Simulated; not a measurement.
# Pt5AsAl, PBE: a self-consistent calculation at fixed positions

Program: an electronic-structure code (development build), plane waves with its own PAW datasets. The cell is a known structure type with other elements put in, at an estimated volume. It was generated, and needn't be a real material.

## Input

Lengths are in Å, energies in eV and positions fractional. Keys for the starting density, mixing and convergence are left out.

```yaml
crystal:
  lattice:
    - [3.941943, 0.0, 0.0]
    - [0.0, 3.941943, 0.0]
    - [0.0, 0.0, 7.112004]
  atoms:
    - { symbol: Pt, position: [0.0, 0.5, 0.27938] }
    - { symbol: Pt, position: [0.5, 0.0, 0.27938] }
    - { symbol: Pt, position: [0.0, 0.5, 0.72062] }
    - { symbol: Pt, position: [0.5, 0.0, 0.72062] }
    - { symbol: Pt, position: [0.0, 0.0, 0.0] }
    - { symbol: As, position: [0.0, 0.0, 0.5] }
    - { symbol: Al, position: [0.5, 0.5, 0.0] }
kpoints:
  mp_grid: { grid: [5, 5, 3], shift: [0.5, 0.5, 0.5] }
magnetization:
  spin_polarized: false
scf:
  occupations: { method: fermi_dirac }
  lower_state_search: "off"
hamiltonian:
  pseudopotentials: { kind: paw }
  xc: pbe
basis:
  ecutwfc: 420
```

## Result

- Free energy: -68012.2253 eV per cell, -9716.0322 eV per atom (its zero depends on the PAW datasets)
- Energy extrapolated to zero smearing: -68012.1969 eV per cell
- Valence electrons: 108
- k-points at the start of the run: 12
- Spin: not polarised

Electrons near each atom are the smooth valence density's integral over a sphere (radii in Å: Pt 1.40, As 1.40, Al 1.40). The spheres may overlap, only waves up to 11 Å⁻¹ are summed, and the values aren't ionic charges.

| Atom | Electrons |
|---|---|
| Pt 1 | 17.13 |
| Pt 2 | 17.13 |
| Pt 3 | 17.13 |
| Pt 4 | 17.13 |
| Pt 5 | 17.09 |
| As 6 | 14.68 |
| Al 7 | 2.14 |

Long-wave Fourier components of the smooth valence density, as its integral over the cell times exp(-iG·r), in electrons:

| h k l | d, Å | Re | Im |
|---|---|---|---|
| 0 0 1 | 7.112 | -7.16 | 0.00 |
| 0 1 0 | 3.942 | 23.7 | 0.00 |
| 1 0 0 | 3.942 | 23.7 | 0.00 |
| 0 0 2 | 3.556 | -22.1 | 0.00 |
| 0 1 1 | 3.448 | 0.60 | 0.00 |
| 0 1 -1 | 3.448 | 0.60 | 0.00 |
| 1 0 1 | 3.448 | 0.60 | 0.00 |
| 1 0 -1 | 3.448 | 0.60 | 0.00 |
| 1 1 0 | 2.787 | -20.4 | 0.00 |
| 1 -1 0 | 2.787 | -20.4 | 0.00 |
| 0 1 2 | 2.640 | 18.5 | 0.00 |
| 0 1 -2 | 2.640 | 18.5 | 0.00 |
| 1 0 2 | 2.640 | 18.5 | 0.00 |
| 1 0 -2 | 2.640 | 18.5 | 0.00 |

This state isn't known to be the ground state.
